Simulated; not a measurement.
# YB2Co3, r2SCAN: a self-consistent calculation at fixed positions

Program: an electronic-structure code (development build), plane waves with its own PAW datasets. The cell is a known structure type with other elements put in, at an estimated volume. It was generated, and needn't be a real material.

## Input

Lengths are in Å, energies in eV and positions fractional. Keys for the starting density, mixing and convergence are left out.

```yaml
crystal:
  lattice:
    - [5.097649, 0.0, 0.0]
    - [-2.548824, 4.414696, 0.0]
    - [0.0, 0.0, 3.140965]
  atoms:
    - { symbol: "Y", position: [0.0, 0.0, 0.0] }
    - { symbol: B, position: [0.3333, 0.6667, 0.0] }
    - { symbol: B, position: [0.6666, 0.3333, 0.0] }
    - { symbol: Co, position: [0.5, 0.0, 0.5] }
    - { symbol: Co, position: [0.5, 0.5, 0.5] }
    - { symbol: Co, position: [0.0, 0.5, 0.5] }
kpoints:
  mp_grid: { grid: [4, 4, 6], shift: [0.0, 0.0, 0.0] }
magnetization:
  spin_polarized: false
scf:
  occupations: { method: fermi_dirac }
  lower_state_search: "off"
hamiltonian:
  pseudopotentials: { kind: paw }
  xc: r2scan
basis:
  ecutwfc: 500
```

## Result

- Free energy: -19569.4827 eV per cell, -3261.5804 eV per atom (its zero depends on the PAW datasets)
- Energy extrapolated to zero smearing: -19569.4196 eV per cell
- Valence electrons: 68
- k-points at the start of the run: 28
- Spin: not polarised

Electrons near each atom are the smooth valence density's integral over a sphere (radii in Å: Y 1.40, B 1.15, Co 1.39). The spheres may overlap, only waves up to 11 Å⁻¹ are summed, and the values aren't ionic charges.

| Atom | Electrons |
|---|---|
| Y 1 | 8.95 |
| B 2 | 2.80 |
| B 3 | 2.80 |
| Co 4 | 17.15 |
| Co 5 | 17.15 |
| Co 6 | 17.15 |

Long-wave Fourier components of the smooth valence density, as its integral over the cell times exp(-iG·r), in electrons:

| h k l | d, Å | Re | Im |
|---|---|---|---|
| 0 1 0 | 4.415 | -9.28 | 0.00 |
| 1 0 0 | 4.415 | -9.28 | 0.00 |
| 1 -1 0 | 4.415 | -9.28 | 0.00 |
| 0 0 1 | 3.141 | -30.4 | 0.00 |
| 0 1 1 | 2.559 | 14.8 | 0.00 |
| 0 1 -1 | 2.559 | 14.8 | 0.00 |
| 1 0 1 | 2.559 | 14.8 | 0.00 |
| 1 0 -1 | 2.559 | 14.8 | 0.00 |
| 1 -1 1 | 2.559 | 14.8 | 0.00 |
| 1 -1 -1 | 2.559 | 14.8 | 0.00 |
| 1 1 0 | 2.549 | -5.39 | 0.00 |
| 1 -2 0 | 2.549 | -5.39 | 0.00 |
| 2 -1 0 | 2.549 | -5.39 | 0.00 |
| 0 2 0 | 2.207 | 33.7 | 0.00 |

This state isn't known to be the ground state.
